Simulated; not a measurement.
# Br6Rb3, PBE: a self-consistent calculation at fixed positions

Program: an electronic-structure code (development build), plane waves with its own PAW datasets. The cell is a known structure type with other elements put in, then strained and with its atoms displaced. It was generated, and needn't be a real material.

## Input

Lengths are in Å, energies in eV and positions fractional. Keys for the starting density, mixing and convergence are left out.

```yaml
crystal:
  lattice:
    - [-0.25937, 5.459373, 5.133855]
    - [5.164781, -0.121917, 4.996402]
    - [5.448824, 5.605963, -0.40596]
  atoms:
    - { symbol: Br, position: [0.726781, 0.271644, 0.253758] }
    - { symbol: Br, position: [0.233341, 0.761499, 0.276448] }
    - { symbol: Br, position: [0.24306, 0.739829, 0.723651] }
    - { symbol: Br, position: [0.765057, 0.243208, 0.732456] }
    - { symbol: Br, position: [0.268608, 0.239171, 0.743616] }
    - { symbol: Br, position: [0.723062, 0.79721, 0.235815] }
    - { symbol: Rb, position: [0.50047, 0.503447, 0.491364] }
    - { symbol: Rb, position: [0.260862, 0.232897, 0.204746] }
    - { symbol: Rb, position: [0.732584, 0.724699, 0.763891] }
kpoints:
  mp_grid: { grid: [3, 3, 3], shift: [0.0, 0.5, 0.5] }
magnetization:
  spin_polarized: false
scf:
  occupations: { method: fermi_dirac }
  lower_state_search: "off"
hamiltonian:
  pseudopotentials: { kind: paw }
  xc: pbe
basis:
  ecutwfc: 420
```

## Result

- Free energy: -26505.7061 eV per cell, -2945.0785 eV per atom (its zero depends on the PAW datasets)
- Energy extrapolated to zero smearing: -26505.5362 eV per cell
- Valence electrons: 69
- k-points at the start of the run: 14
- Spin: not polarised

Electrons near each atom are the smooth valence density's integral over a sphere (radii in Å: Br 1.40, Rb 1.40). The spheres may overlap, only waves up to 11 Å⁻¹ are summed, and the values aren't ionic charges.

| Atom | Electrons |
|---|---|
| Br 1 | 6.00 |
| Br 2 | 6.02 |
| Br 3 | 5.99 |
| Br 4 | 5.99 |
| Br 5 | 6.00 |
| Br 6 | 5.96 |
| Rb 7 | 7.86 |
| Rb 8 | 7.44 |
| Rb 9 | 7.43 |

Long-wave Fourier components of the smooth valence density, as its integral over the cell times exp(-iG·r), in electrons:

| h k l | d, Å | Re | Im |
|---|---|---|---|
| 0 0 1 | 6.595 | -7.12 | -0.15 |
| 1 0 0 | 6.364 | -9.65 | -0.12 |
| 0 1 0 | 6.134 | -5.93 | -0.11 |
| 1 1 1 | 5.951 | -10.6 | -0.63 |
| 1 0 1 | 5.588 | 3.90 | 1.76 |
| 0 1 1 | 5.415 | 4.59 | -4.19 |
| 1 1 0 | 5.243 | 4.28 | -0.74 |
| 1 0 -1 | 3.973 | 7.65 | -0.77 |
| 0 1 -1 | 3.921 | 7.92 | 0.43 |
| 1 1 2 | 3.890 | 7.57 | 3.35 |
| 1 -1 0 | 3.888 | 7.58 | -1.29 |
| 2 1 1 | 3.733 | 7.14 | 4.94 |
| 1 2 1 | 3.590 | 7.20 | 3.79 |
| 1 0 2 | 3.423 | -5.78 | -1.16 |

This state isn't known to be the ground state.
